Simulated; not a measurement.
# RhLiO2, a composed functional: a self-consistent calculation at fixed positions

Program: an electronic-structure code (development build), plane waves with its own PAW datasets. The cell is strained, with displaced atoms. It was generated, and needn't be a real material.

## Input

Lengths are in Å, energies in eV and positions fractional. Keys for the starting density, mixing and convergence are left out.

```yaml
crystal:
  lattice:
    - [3.098821, -0.089774, 0.008149]
    - [-1.627157, 2.824655, -0.060538]
    - [-1.562463, 0.868569, 4.618015]
  atoms:
    - { symbol: Rh, position: [0.991146, 0.986051, 0.004094], spin: 1.0 }
    - { symbol: Li, position: [0.50658, 0.486445, 0.510967], spin: 0.0 }
    - { symbol: O, position: [0.257553, 0.762324, 0.746979], spin: 0.0 }
    - { symbol: O, position: [0.749415, 0.24963, 0.252148], spin: 0.0 }
kpoints:
  mp_grid: { grid: [4, 4, 2], shift: [0, 0, 0] }
magnetization:
  spin_polarized: true
scf:
  occupations: { method: fermi_dirac }
hamiltonian:
  pseudopotentials: { kind: paw }
  xc:
    exchange: pbe
    correlation: pbe
    exx: { coeff: 0.187, omega: 0.332 }
basis:
  ecutwfc: 420
```

## Result

The hybrid ran on the mesh above. Its free energy and density were then corrected to a 7×7×4 mesh, by adding the change that a PBE run showed between the two meshes.

- Free energy: -7743.1921 eV per cell, -1935.7980 eV per atom (its zero depends on the PAW datasets)
- Valence electrons: 32
- k-points at the start of the run: 20
- Spin: collinear, with every site's spin moment under 0.01 μB

Electrons near each atom are the smooth valence density's integral over a sphere (radii in Å: Rh 1.40, Li 1.40, O 0.95). The spheres may overlap, only waves up to 11 Å⁻¹ are summed, and the values aren't ionic charges.

| Atom | Electrons |
|---|---|
| Rh 1 | 16.20 |
| Li 2 | 3.18 |
| O 3 | 5.63 |
| O 4 | 5.62 |

Long-wave Fourier components of the smooth valence density, as the integral over the cell of the density times exp(-iG·r), in electrons:

| h k l | d, Å | Re | Im |
|---|---|---|---|
| 0 0 1 | 4.638 | 11.1 | -0.18 |
| 0 1 0 | 2.743 | 8.35 | 0.69 |
| 1 -1 -1 | 2.705 | 7.97 | 0.05 |
| 1 -1 0 | 2.596 | 2.99 | -0.66 |
| 1 0 0 | 2.586 | 7.35 | 0.58 |
| 0 1 1 | 2.540 | 2.92 | 0.88 |
| 1 0 -1 | 2.482 | 2.84 | 0.96 |
| 0 0 2 | 2.319 | 2.68 | -0.69 |
| 0 1 -1 | 2.215 | 16.0 | 0.85 |
| 1 -1 -2 | 2.142 | 15.4 | 0.23 |
| 1 0 1 | 2.086 | 14.9 | -0.08 |
| 1 -1 1 | 1.988 | 5.43 | -0.09 |
| 1 0 -2 | 1.932 | 5.22 | 0.53 |
| 0 1 2 | 1.925 | 4.86 | 0.30 |

This state isn't known to be the ground state.
